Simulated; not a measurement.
# Mn2NdSi2, LDA: a self-consistent calculation at fixed positions

Program: an electronic-structure code (development build), plane waves with its own PAW datasets. The cell is a known structure type with other elements put in, at an estimated volume. It was generated, and needn't be a real material.

## Input

Lengths are in Å, energies in eV and positions fractional. Keys for the starting density, mixing and convergence are left out.

```yaml
crystal:
  lattice:
    - [0.0, 3.998502, 0.0]
    - [3.998502, 0.0, 0.0]
    - [1.999251, 1.999251, -5.329975]
  atoms:
    - { symbol: Mn, position: [0.75, 0.25, 0.5] }
    - { symbol: Mn, position: [0.25, 0.75, 0.5] }
    - { symbol: Nd, position: [0.0, 0.0, 0.0] }
    - { symbol: Si, position: [0.375, 0.375, 0.25] }
    - { symbol: Si, position: [0.625, 0.625, 0.75] }
kpoints:
  mp_grid: { grid: [5, 5, 4], shift: [0.5, 0.5, 0.0] }
magnetization:
  spin_polarized: false
scf:
  occupations: { method: fermi_dirac, width: 0.0224 }
  lower_state_search: "off"
hamiltonian:
  pseudopotentials: { kind: paw }
  xc: lda
basis:
  ecutwfc: 420
```

## Result

- Free energy: -16044.1543 eV per cell, -3208.8309 eV per atom (its zero depends on the PAW datasets)
- Energy extrapolated to zero smearing: -16044.1271 eV per cell
- Valence electrons: 52
- k-points at the start of the run: 33
- Spin: not polarised

Electrons near each atom are the smooth valence density's integral over a sphere (radii in Å: Mn 1.40, Nd 1.40, Si 1.40). The spheres may overlap, only waves up to 11 Å⁻¹ are summed, and the values aren't ionic charges.

| Atom | Electrons |
|---|---|
| Mn 1 | 14.72 |
| Mn 2 | 14.72 |
| Nd 3 | 11.52 |
| Si 4 | 3.63 |
| Si 5 | 3.63 |

Long-wave Fourier components of the smooth valence density, as its integral over the cell times exp(-iG·r), in electrons:

| h k l | d, Å | Re | Im |
|---|---|---|---|
| 0 0 1 | 5.330 | -15.9 | 0.00 |
| 0 1 0 | 3.744 | 5.81 | 0.00 |
| 0 1 1 | 3.744 | 5.81 | 0.00 |
| 1 0 0 | 3.744 | 5.81 | 0.00 |
| 1 0 1 | 3.744 | 5.81 | 0.00 |
| 1 1 1 | 2.827 | -12.2 | 0.00 |
| 1 -1 0 | 2.827 | -12.2 | 0.00 |
| 0 0 2 | 2.665 | 23.1 | 0.00 |
| 0 1 2 | 2.656 | 6.53 | 0.00 |
| 0 1 -1 | 2.656 | 6.53 | 0.00 |
| 1 0 2 | 2.656 | 6.53 | 0.00 |
| 1 0 -1 | 2.656 | 6.53 | 0.00 |
| 1 1 0 | 2.498 | 23.2 | 0.00 |
| 1 1 2 | 2.498 | 23.2 | 0.00 |

This state isn't known to be the ground state.
